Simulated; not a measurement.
# P2Ge2Ca2, PBE: a self-consistent calculation at fixed positions

Program: an electronic-structure code (development build), plane waves with its own PAW datasets. The cell is a known structure type with other elements put in, at an estimated volume. It was generated, and needn't be a real material.

## Input

Lengths are in Å, energies in eV and positions fractional. Keys for the starting density, mixing and convergence are left out.

```yaml
crystal:
  lattice:
    - [4.176417, 0.0, 0.0]
    - [-2.088208, 3.616885, 0.0]
    - [0.0, 0.0, 7.74285]
  atoms:
    - { symbol: P, position: [0.3333, 0.6667, 0.75] }
    - { symbol: P, position: [0.6666, 0.3333, 0.25] }
    - { symbol: Ge, position: [0.3333, 0.6667, 0.25] }
    - { symbol: Ge, position: [0.6666, 0.3333, 0.75] }
    - { symbol: Ca, position: [0.0, 0.0, 0.0] }
    - { symbol: Ca, position: [0.0, 0.0, 0.5] }
kpoints:
  mp_grid: { grid: [5, 5, 3], shift: [0.0, 0.0, 0.5] }
magnetization:
  spin_polarized: false
scf:
  occupations: { method: fermi_dirac }
  lower_state_search: "off"
hamiltonian:
  pseudopotentials: { kind: paw }
  xc: pbe
basis:
  ecutwfc: 420
```

## Result

- Free energy: -13737.2616 eV per cell, -2289.5436 eV per atom (its zero depends on the PAW datasets)
- Energy extrapolated to zero smearing: -13737.1996 eV per cell
- Valence electrons: 58
- k-points at the start of the run: 18
- Spin: not polarised

Electrons near each atom are the smooth valence density's integral over a sphere (radii in Å: P 1.39, Ge 1.40, Ca 1.40). The spheres may overlap, only waves up to 11 Å⁻¹ are summed, and the values aren't ionic charges.

| Atom | Electrons |
|---|---|
| P 1 | 4.62 |
| P 2 | 4.62 |
| Ge 3 | 13.17 |
| Ge 4 | 13.17 |
| Ca 5 | 8.55 |
| Ca 6 | 8.55 |

Long-wave Fourier components of the smooth valence density, as its integral over the cell times exp(-iG·r), in electrons:

| h k l | d, Å | Re | Im |
|---|---|---|---|
| 0 0 2 | 3.871 | -13.7 | 0.00 |
| 0 1 0 | 3.617 | -0.29 | 0.00 |
| 1 0 0 | 3.617 | -0.30 | 0.00 |
| 1 -1 0 | 3.617 | -0.30 | 0.00 |
| 0 1 1 | 3.277 | 13.9 | 0.00 |
| 0 1 -1 | 3.277 | -13.9 | 0.00 |
| 1 0 1 | 3.277 | -13.9 | 0.00 |
| 1 0 -1 | 3.277 | 13.9 | 0.00 |
| 1 -1 1 | 3.277 | 13.9 | 0.00 |
| 1 -1 -1 | 3.277 | -13.9 | 0.00 |
| 0 1 2 | 2.643 | 20.2 | 0.00 |
| 0 1 -2 | 2.643 | 20.2 | 0.00 |
| 1 0 2 | 2.643 | 20.2 | 0.00 |
| 1 0 -2 | 2.643 | 20.2 | 0.00 |

This state isn't known to be the ground state.
